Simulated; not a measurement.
# Si2Y2Ce, a composed functional: a self-consistent calculation at fixed positions

Program: an electronic-structure code (development build), plane waves with its own PAW datasets. The cell is a known structure type with other elements put in, then strained and with its atoms displaced. It was generated, and needn't be a real material.

## Input

Lengths are in Å, energies in eV and positions fractional. Keys for the starting density, mixing and convergence are left out.

```yaml
crystal:
  lattice:
    - [-0.027429, 4.321142, 0.100375]
    - [4.542137, -0.027429, 0.08785]
    - [2.153066, 2.0277, -5.534597]
  atoms:
    - { symbol: Si, position: [0.359051, 0.344549, 0.256861] }
    - { symbol: Si, position: [0.634283, 0.648285, 0.730196] }
    - { symbol: "Y", position: [0.713859, 0.249486, 0.509579] }
    - { symbol: "Y", position: [0.250273, 0.733505, 0.503999] }
    - { symbol: Ce, position: [0.010461, 0.011642, 0.993367] }
kpoints:
  mp_grid: { grid: [3, 3, 2], shift: [0, 0, 0] }
magnetization:
  spin_polarized: false
scf:
  occupations: { method: gaussian, width: 0.2823 }
hamiltonian:
  pseudopotentials: { kind: paw }
  xc:
    exchange: pbe
    correlation: pbe
    exx: { coeff: 0.428, omega: 0.11 }
basis:
  ecutwfc: 420
```

## Result

The hybrid ran on the mesh above. Its free energy and density were then corrected to a 5×4×3 mesh, by adding the change that a PBE run showed between the two meshes.

- Free energy: -15558.9189 eV per cell, -3111.7838 eV per atom (its zero depends on the PAW datasets)
- Valence electrons: 42
- k-points at the start of the run: 10
- Spin: not polarised

Electrons near each atom are the smooth valence density's integral over a sphere (radii in Å: Si 1.40, Y 1.40, Ce 1.40). The spheres may overlap, only waves up to 11 Å⁻¹ are summed, and the values aren't ionic charges.

| Atom | Electrons |
|---|---|
| Si 1 | 3.59 |
| Si 2 | 3.71 |
| Y 3 | 9.35 |
| Y 4 | 9.35 |
| Ce 5 | 9.12 |

Long-wave Fourier components of the smooth valence density, as its integral over the cell times exp(-iG·r), in electrons:

| h k l | d, Å | Re | Im |
|---|---|---|---|
| 0 0 1 | 5.621 | -9.06 | 1.10 |
| 0 1 0 | 4.266 | 3.69 | -0.63 |
| 0 1 1 | 4.154 | 4.48 | -0.42 |
| 1 0 0 | 4.093 | 2.41 | -0.69 |
| 1 0 1 | 3.972 | 5.10 | -0.23 |
| 1 -1 0 | 3.150 | -3.55 | -0.61 |
| 1 1 1 | 3.107 | -3.75 | -1.61 |
| 0 1 -1 | 2.946 | 6.49 | -0.49 |
| 1 0 -1 | 2.895 | 7.14 | -0.29 |
| 0 1 2 | 2.837 | 4.50 | 0.20 |
| 0 0 2 | 2.811 | 11.5 | -0.72 |
| 1 1 0 | 2.789 | 12.7 | 0.97 |
| 1 0 2 | 2.769 | 4.41 | 0.17 |
| 1 -1 -1 | 2.755 | 12.9 | 0.82 |

This state isn't known to be the ground state.
